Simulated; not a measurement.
# Co8B2Ce2, PBEsol: a self-consistent calculation at fixed positions

Program: an electronic-structure code (development build), plane waves with its own PAW datasets. The cell is strained, with displaced atoms. It was generated, and needn't be a real material.

## Input

Lengths are in Å, energies in eV and positions fractional. Keys for the starting density, mixing and convergence are left out.

```yaml
crystal:
  lattice:
    - [5.021842, 0.025983, 0.031375]
    - [-2.488419, 4.436843, 0.064312]
    - [0.043455, 0.127941, 7.040698]
  atoms:
    - { symbol: Co, position: [0.342103, 0.663879, 0.005528] }
    - { symbol: Co, position: [0.601227, 0.256441, 0.013699] }
    - { symbol: B, position: [0.351116, 0.725335, 0.493583] }
    - { symbol: B, position: [0.660745, 0.355253, 0.462908] }
    - { symbol: Co, position: [0.467903, 0.017781, 0.283566] }
    - { symbol: Co, position: [0.526872, 0.530506, 0.288856] }
    - { symbol: Co, position: [0.951152, 0.441462, 0.299252] }
    - { symbol: Co, position: [0.953462, 0.479574, 0.729615] }
    - { symbol: Co, position: [0.503274, 0.507904, 0.703058] }
    - { symbol: Co, position: [0.534012, 0.006057, 0.731418] }
    - { symbol: Ce, position: [0.984462, 0.004426, 0.535202] }
    - { symbol: Ce, position: [0.972987, 0.978967, 0.006362] }
kpoints:
  mp_grid: { grid: [4, 4, 3], shift: [0.0, 0.5, 0.0] }
magnetization:
  spin_polarized: false
scf:
  occupations: { method: gaussian, width: 0.2914 }
  lower_state_search: "off"
hamiltonian:
  pseudopotentials: { kind: paw }
  xc: pbesol
basis:
  ecutwfc: 420
```

## Result

- Free energy: -54019.7634 eV per cell, -4501.6470 eV per atom (its zero depends on the PAW datasets)
- Energy extrapolated to zero smearing: -54019.3741 eV per cell
- Valence electrons: 166
- k-points at the start of the run: 24
- Spin: not polarised

Electrons near each atom are the smooth valence density's integral over a sphere (radii in Å: Co 1.39, B 1.15, Ce 1.40). The spheres may overlap, only waves up to 11 Å⁻¹ are summed, and the values aren't ionic charges.

| Atom | Electrons |
|---|---|
| Co 1 | 16.73 |
| Co 2 | 17.00 |
| B 3 | 2.91 |
| B 4 | 3.58 |
| Co 5 | 17.39 |
| Co 6 | 17.21 |
| Co 7 | 17.26 |
| Co 8 | 16.85 |
| Co 9 | 16.98 |
| Co 10 | 17.10 |
| Ce 11 | 9.52 |
| Ce 12 | 9.44 |

Long-wave Fourier components of the smooth valence density, as its integral over the cell times exp(-iG·r), in electrons:

| h k l | d, Å | Re | Im |
|---|---|---|---|
| 0 0 1 | 7.037 | 6.36 | -0.22 |
| 0 1 0 | 4.447 | -22.9 | -6.72 |
| 1 0 0 | 4.391 | -37.2 | 10.2 |
| 1 -1 0 | 4.354 | -30.1 | -0.91 |
| 0 1 1 | 3.822 | -0.77 | 0.65 |
| 1 0 1 | 3.774 | -13.7 | -2.18 |
| 1 -1 -1 | 3.715 | -4.08 | 0.40 |
| 0 1 -1 | 3.700 | 5.34 | -0.64 |
| 1 -1 1 | 3.691 | -13.5 | 2.29 |
| 1 0 -1 | 3.679 | -7.47 | -8.18 |
| 0 0 2 | 3.518 | -31.7 | 0.42 |
| 0 1 2 | 2.809 | 19.6 | 1.24 |
| 1 0 2 | 2.785 | 12.2 | -8.21 |
| 1 -1 -2 | 2.746 | 15.9 | 11.2 |

This state isn't known to be the ground state.
